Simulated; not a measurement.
# Ti2Ga2Dy2, PBE: a self-consistent calculation at fixed positions

Program: an electronic-structure code (development build), plane waves with its own PAW datasets. The cell is a known structure type with other elements put in, at an estimated volume. It was generated, and needn't be a real material.

## Input

Lengths are in Å, energies in eV and positions fractional. Keys for the starting density, mixing and convergence are left out.

```yaml
crystal:
  lattice:
    - [4.087176, 0.0, 0.0]
    - [0.0, 4.087176, 0.0]
    - [0.0, 0.0, 7.686741]
  atoms:
    - { symbol: Ti, position: [0.75, 0.25, 0.0] }
    - { symbol: Ti, position: [0.25, 0.75, 0.0] }
    - { symbol: Ga, position: [0.25, 0.25, 0.2491] }
    - { symbol: Ga, position: [0.75, 0.75, 0.7509] }
    - { symbol: Dy, position: [0.25, 0.25, 0.6569] }
    - { symbol: Dy, position: [0.75, 0.75, 0.3431] }
kpoints:
  mp_grid: { grid: [5, 5, 3], shift: [0.0, 0.0, 0.5] }
magnetization:
  spin_polarized: false
scf:
  occupations: { method: gaussian, width: 0.0243 }
  lower_state_search: "off"
hamiltonian:
  pseudopotentials: { kind: paw }
  xc: pbe
basis:
  ecutwfc: 420
```

## Result

- Free energy: -33770.0130 eV per cell, -5628.3355 eV per atom (its zero depends on the PAW datasets)
- Energy extrapolated to zero smearing: -33769.9981 eV per cell
- Valence electrons: 90
- k-points at the start of the run: 12
- Spin: not polarised

Electrons near each atom are the smooth valence density's integral over a sphere (radii in Å: Ti 1.40, Ga 1.40, Dy 1.40). The spheres may overlap, only waves up to 11 Å⁻¹ are summed, and the values aren't ionic charges.

| Atom | Electrons |
|---|---|
| Ti 1 | 10.81 |
| Ti 2 | 10.81 |
| Ga 3 | 12.24 |
| Ga 4 | 12.24 |
| Dy 5 | 17.92 |
| Dy 6 | 17.92 |

Long-wave Fourier components of the smooth valence density, as its integral over the cell times exp(-iG·r), in electrons:

| h k l | d, Å | Re | Im |
|---|---|---|---|
| 0 0 1 | 7.687 | 1.89 | 0.00 |
| 0 0 2 | 3.843 | -15.0 | 0.00 |
| 0 1 1 | 3.609 | 3.72 | 0.00 |
| 0 1 -1 | 3.609 | -3.72 | 0.00 |
| 1 0 1 | 3.609 | 3.72 | 0.00 |
| 1 0 -1 | 3.609 | -3.72 | 0.00 |
| 1 1 0 | 2.890 | -28.4 | 0.00 |
| 1 -1 0 | 2.890 | 28.4 | 0.00 |
| 0 1 2 | 2.800 | -22.3 | 0.00 |
| 0 1 -2 | 2.800 | 22.3 | 0.00 |
| 1 0 2 | 2.800 | -22.3 | 0.00 |
| 1 0 -2 | 2.800 | 22.3 | 0.00 |
| 1 1 1 | 2.705 | 26.1 | 0.00 |
| 1 1 -1 | 2.705 | 26.1 | 0.00 |

A later search on this cell and these settings reached a state 2.7 meV per atom lower, so the state above isn't the ground state.
